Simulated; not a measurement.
# O8, r2SCAN: a self-consistent calculation at fixed positions

Program: an electronic-structure code (development build), plane waves with its own PAW datasets. The cell is a known structure type with other elements put in, then strained and with its atoms displaced. It was generated, and needn't be a real material.

## Input

Lengths are in Å, energies in eV and positions fractional. Keys for the starting density, mixing and convergence are left out.

```yaml
crystal:
  lattice:
    - [5.516342, 0.037415, -0.027471]
    - [0.037415, 5.56172, 0.027572]
    - [-0.027471, 0.027572, 5.498518]
  atoms:
    - { symbol: O, position: [0.054564, 0.044381, 0.053822] }
    - { symbol: O, position: [0.452156, 0.943656, 0.561155] }
    - { symbol: O, position: [0.54976, 0.443653, 0.940469] }
    - { symbol: O, position: [0.94608, 0.5499, 0.447294] }
    - { symbol: O, position: [0.951957, 0.940817, 0.944111] }
    - { symbol: O, position: [0.553683, 0.048538, 0.448348] }
    - { symbol: O, position: [0.438958, 0.56073, 0.061903] }
    - { symbol: O, position: [0.05667, 0.446165, 0.559167] }
kpoints:
  mp_grid: { grid: [3, 3, 4], shift: [0.0, 0.0, 0.0] }
magnetization:
  spin_polarized: false
scf:
  occupations: { method: gaussian, width: 0.0534 }
  lower_state_search: "off"
hamiltonian:
  pseudopotentials: { kind: paw }
  xc: r2scan
basis:
  ecutwfc: 500
```

## Result

- Free energy: -4515.6380 eV per cell, -564.4547 eV per atom (its zero depends on the PAW datasets)
- Energy extrapolated to zero smearing: -4515.5988 eV per cell
- Valence electrons: 48
- k-points at the start of the run: 19
- Spin: not polarised

Electrons near each atom are the smooth valence density's integral over a sphere (radii in Å: O 0.95). The spheres may overlap, only waves up to 11 Å⁻¹ are summed, and the values aren't ionic charges.

| Atom | Electrons |
|---|---|
| O 1 | 6.71 |
| O 2 | 6.66 |
| O 3 | 6.26 |
| O 4 | 6.63 |
| O 5 | 6.71 |
| O 6 | 6.66 |
| O 7 | 6.26 |
| O 8 | 6.63 |

Long-wave Fourier components of the smooth valence density, as its integral over the cell times exp(-iG·r), in electrons:

| h k l | d, Å | Re | Im |
|---|---|---|---|
| 0 1 0 | 5.561 | 0.00 | 0.74 |
| 1 0 0 | 5.516 | -0.13 | -0.47 |
| 0 0 1 | 5.498 | 0.02 | 0.49 |
| 1 1 0 | 3.943 | 0.06 | 0.33 |
| 0 1 1 | 3.930 | 0.41 | 0.52 |
| 1 0 -1 | 3.914 | 0.26 | -0.60 |
| 0 1 -1 | 3.890 | -0.03 | 0.29 |
| 1 -1 0 | 3.890 | -0.21 | 0.28 |
| 1 0 1 | 3.874 | 0.11 | -0.63 |
| 1 1 -1 | 3.204 | 29.4 | 0.77 |
| 1 1 1 | 3.204 | 29.2 | -0.07 |
| 1 -1 -1 | 3.197 | 28.6 | -0.51 |
| 1 -1 1 | 3.155 | 28.8 | -0.92 |
| 0 2 0 | 2.781 | 24.9 | 0.89 |

This state isn't known to be the ground state.
